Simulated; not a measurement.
# C8Sc6Br2, PBE: a self-consistent calculation at fixed positions

Program: an electronic-structure code (development build), plane waves with its own PAW datasets. The cell is a known structure type with other elements put in, at an estimated volume. It was generated, and needn't be a real material.

## Input

Lengths are in Å, energies in eV and positions fractional. Keys for the starting density, mixing and convergence are left out.

```yaml
crystal:
  lattice:
    - [5.863363, 0.0, 0.0]
    - [2.931682, -6.415409, 0.0]
    - [1.624033, 0.0, -5.633962]
  atoms:
    - { symbol: C, position: [0.2888, 0.2596, 0.9222] }
    - { symbol: C, position: [0.4516, 0.2596, 0.0778] }
    - { symbol: C, position: [0.7112, 0.7404, 0.0778] }
    - { symbol: C, position: [0.5484, 0.7404, 0.9222] }
    - { symbol: Sc, position: [0.3101, 0.3798, 0.5] }
    - { symbol: Sc, position: [0.6899, 0.6202, 0.5] }
    - { symbol: Sc, position: [0.7575, 0.0, 0.7575] }
    - { symbol: Sc, position: [0.2425, 0.0, 0.2425] }
    - { symbol: C, position: [0.0494, 0.742, 0.4205] }
    - { symbol: C, position: [0.2086, 0.742, 0.5795] }
    - { symbol: C, position: [0.9506, 0.258, 0.5795] }
    - { symbol: C, position: [0.7914, 0.258, 0.4205] }
    - { symbol: Br, position: [0.26674, 0.0, 0.73315] }
    - { symbol: Br, position: [0.73326, 0.0, 0.26685] }
    - { symbol: Sc, position: [0.18895, 0.6221, 0.0] }
    - { symbol: Sc, position: [0.81105, 0.3779, 0.0] }
kpoints:
  mp_grid: { grid: [4, 3, 3], shift: [0.0, 0.0, 0.0] }
magnetization:
  spin_polarized: false
scf:
  occupations: { method: fermi_dirac }
  lower_state_search: "off"
hamiltonian:
  pseudopotentials: { kind: paw }
  xc: pbe
basis:
  ecutwfc: 420
```

## Result

- Free energy: -20384.4528 eV per cell, -1274.0283 eV per atom (its zero depends on the PAW datasets)
- Energy extrapolated to zero smearing: -20384.3383 eV per cell
- Valence electrons: 112
- k-points at the start of the run: 19
- Spin: not polarised

Electrons near each atom are the smooth valence density's integral over a sphere (radii in Å: C 1.06, Sc 1.40, Br 1.40). The spheres may overlap, only waves up to 11 Å⁻¹ are summed, and the values aren't ionic charges.

| Atom | Electrons |
|---|---|
| C 1 | 3.92 |
| C 2 | 3.92 |
| C 3 | 3.92 |
| C 4 | 3.92 |
| Sc 5 | 9.61 |
| Sc 6 | 9.61 |
| Sc 7 | 9.68 |
| Sc 8 | 9.68 |
| C 9 | 3.93 |
| C 10 | 3.93 |
| C 11 | 3.93 |
| C 12 | 3.93 |
| Br 13 | 6.32 |
| Br 14 | 6.32 |
| Sc 15 | 9.61 |
| Sc 16 | 9.61 |

Long-wave Fourier components of the smooth valence density, as its integral over the cell times exp(-iG·r), in electrons:

| h k l | d, Å | Re | Im |
|---|---|---|---|
| 0 1 0 | 6.415 | 1.14 | 0.00 |
| 0 0 1 | 5.634 | -0.20 | 0.00 |
| 1 0 0 | 5.159 | -0.04 | 0.00 |
| 1 1 0 | 5.159 | -0.04 | 0.00 |
| 1 0 1 | 4.401 | -4.47 | 0.00 |
| 1 1 1 | 4.401 | -4.47 | 0.00 |
| 0 1 1 | 4.233 | -0.15 | 0.00 |
| 0 1 -1 | 4.233 | -0.15 | 0.00 |
| 1 -1 0 | 3.407 | -0.14 | 0.00 |
| 1 2 0 | 3.407 | -0.14 | 0.00 |
| 1 0 -1 | 3.399 | 3.29 | 0.00 |
| 1 1 -1 | 3.399 | 3.29 | 0.00 |
| 0 2 0 | 3.208 | 0.44 | 0.00 |
| 1 -1 1 | 3.159 | -23.0 | 0.00 |

This state isn't known to be the ground state.
